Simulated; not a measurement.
# Al2Te4Cd, r2SCAN: a self-consistent calculation at fixed positions

Program: an electronic-structure code (development build), plane waves with its own PAW datasets. The cell is a known structure type with other elements put in, then strained and with its atoms displaced. It was generated, and needn't be a real material.

## Input

Lengths are in Å, energies in eV and positions fractional. Keys for the starting density, mixing and convergence are left out.

```yaml
crystal:
  lattice:
    - [-0.039234, 6.045945, -0.055385]
    - [5.956187, -0.039234, 0.011742]
    - [2.946634, 3.059211, -6.090944]
  atoms:
    - { symbol: Al, position: [0.753538, 0.232941, 0.513733] }
    - { symbol: Te, position: [0.400098, 0.422819, 0.696975] }
    - { symbol: Te, position: [0.634101, 0.177784, 0.251422] }
    - { symbol: Te, position: [0.868236, 0.893936, 0.739652] }
    - { symbol: Te, position: [0.127882, 0.609212, 0.236413] }
    - { symbol: Cd, position: [0.013296, 0.016454, 0.968147] }
    - { symbol: Al, position: [0.482538, 0.497766, 0.008819] }
kpoints:
  mp_grid: { grid: [4, 4, 3], shift: [0.5, 0.0, 0.5] }
magnetization:
  spin_polarized: false
scf:
  occupations: { method: fermi_dirac }
  lower_state_search: "off"
hamiltonian:
  pseudopotentials: { kind: paw }
  xc: r2scan
basis:
  ecutwfc: 500
```

## Result

- Free energy: -37331.0229 eV per cell, -5333.0033 eV per atom (its zero depends on the PAW datasets)
- Energy extrapolated to zero smearing: -37331.0229 eV per cell
- Valence electrons: 90
- k-points at the start of the run: 24
- Spin: not polarised

Electrons near each atom are the smooth valence density's integral over a sphere (radii in Å: Al 1.40, Te 1.40, Cd 1.40). The spheres may overlap, only waves up to 11 Å⁻¹ are summed, and the values aren't ionic charges.

| Atom | Electrons |
|---|---|
| Al 1 | 2.38 |
| Te 2 | 14.22 |
| Te 3 | 14.32 |
| Te 4 | 14.38 |
| Te 5 | 14.33 |
| Cd 6 | 18.86 |
| Al 7 | 2.15 |

Long-wave Fourier components of the smooth valence density, as the integral over the cell of the density times exp(-iG·r), in electrons:

| h k l | d, Å | Re | Im |
|---|---|---|---|
| 0 0 1 | 6.068 | 13.1 | 2.81 |
| 1 0 1 | 5.451 | 17.2 | -0.25 |
| 1 0 0 | 5.372 | 14.2 | 2.33 |
| 0 1 0 | 5.355 | 9.95 | -4.94 |
| 0 1 1 | 5.339 | 11.9 | 9.41 |
| 1 -1 0 | 4.270 | 16.2 | 2.38 |
| 1 1 1 | 4.215 | 14.8 | -0.72 |
| 1 -1 1 | 3.518 | 6.27 | 44.2 |
| 1 1 2 | 3.478 | 17.1 | -38.0 |
| 1 -1 -1 | 3.467 | 15.8 | -44.0 |
| 1 1 0 | 3.446 | 24.4 | 37.6 |
| 1 0 2 | 3.391 | 8.56 | 4.84 |
| 0 1 -1 | 3.352 | 19.2 | -4.92 |
| 0 1 2 | 3.341 | 14.7 | 10.0 |

This state isn't known to be the ground state.
